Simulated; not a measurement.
# Cd2, LDA: a self-consistent calculation at fixed positions

Program: an electronic-structure code (development build), plane waves with its own PAW datasets. The system is an isolated atom, molecule or cluster in a periodic box.

## Input

Lengths are in Å, energies in eV and positions fractional. Keys for the starting density, mixing and convergence are left out.

```yaml
crystal:
  lattice:
    - [11.072328, 0.0, 0.0]
    - [0.0, 13.68657, 0.0]
    - [0.0, 0.0, 8.973374]
  atoms:
    - { symbol: Cd, position: [0.4065, 0.613591, 0.316016] }
    - { symbol: Cd, position: [0.36555, 0.347674, 0.391129] }
kpoints:
  mp_grid: { grid: [1, 1, 1], shift: [0.0, 0.0, 0.0] }
magnetization:
  spin_polarized: false
scf:
  occupations: { method: fermi_dirac, width: 0.0249 }
  lower_state_search: "off"
hamiltonian:
  pseudopotentials: { kind: paw }
  xc: lda
basis:
  ecutwfc: 420
```

## Result

- Free energy: -16232.8767 eV per cell, -8116.4384 eV per atom (its zero depends on the PAW datasets)
- Energy extrapolated to zero smearing: -16232.8767 eV per cell
- Valence electrons: 40
- k-points at the start of the run: 1
- Spin: not polarised

Electrons near each atom are the smooth valence density's integral over a sphere (radii in Å: Cd 1.40). The spheres may overlap, only waves up to 11 Å⁻¹ are summed, and the values aren't ionic charges.

| Atom | Electrons |
|---|---|
| Cd 1 | 18.61 |
| Cd 2 | 18.61 |

Long-wave Fourier components of the smooth valence density, as its integral over the cell times exp(-iG·r), in electrons:

| h k l | d, Å | Re | Im |
|---|---|---|---|
| 0 1 0 | 13.687 | -26.0 | -3.18 |
| 1 0 0 | 11.072 | -28.9 | -25.2 |
| 0 0 1 | 8.973 | -22.4 | -29.4 |
| 1 1 0 | 8.608 | 14.4 | 16.0 |
| 1 -1 0 | 8.608 | 23.8 | 16.1 |
| 0 1 1 | 7.504 | 15.5 | 26.5 |
| 0 1 -1 | 7.504 | 12.4 | -12.7 |
| 1 0 1 | 6.971 | -2.39 | 36.4 |
| 1 0 -1 | 6.971 | 33.6 | -6.95 |
| 0 2 0 | 6.843 | -3.54 | -0.88 |
| 1 1 1 | 6.212 | 4.99 | -26.4 |
| 1 1 -1 | 6.212 | -13.0 | 1.07 |
| 1 -1 1 | 6.212 | -1.19 | -21.1 |
| 1 -1 -1 | 6.212 | -30.4 | 10.3 |

This state isn't known to be the ground state.
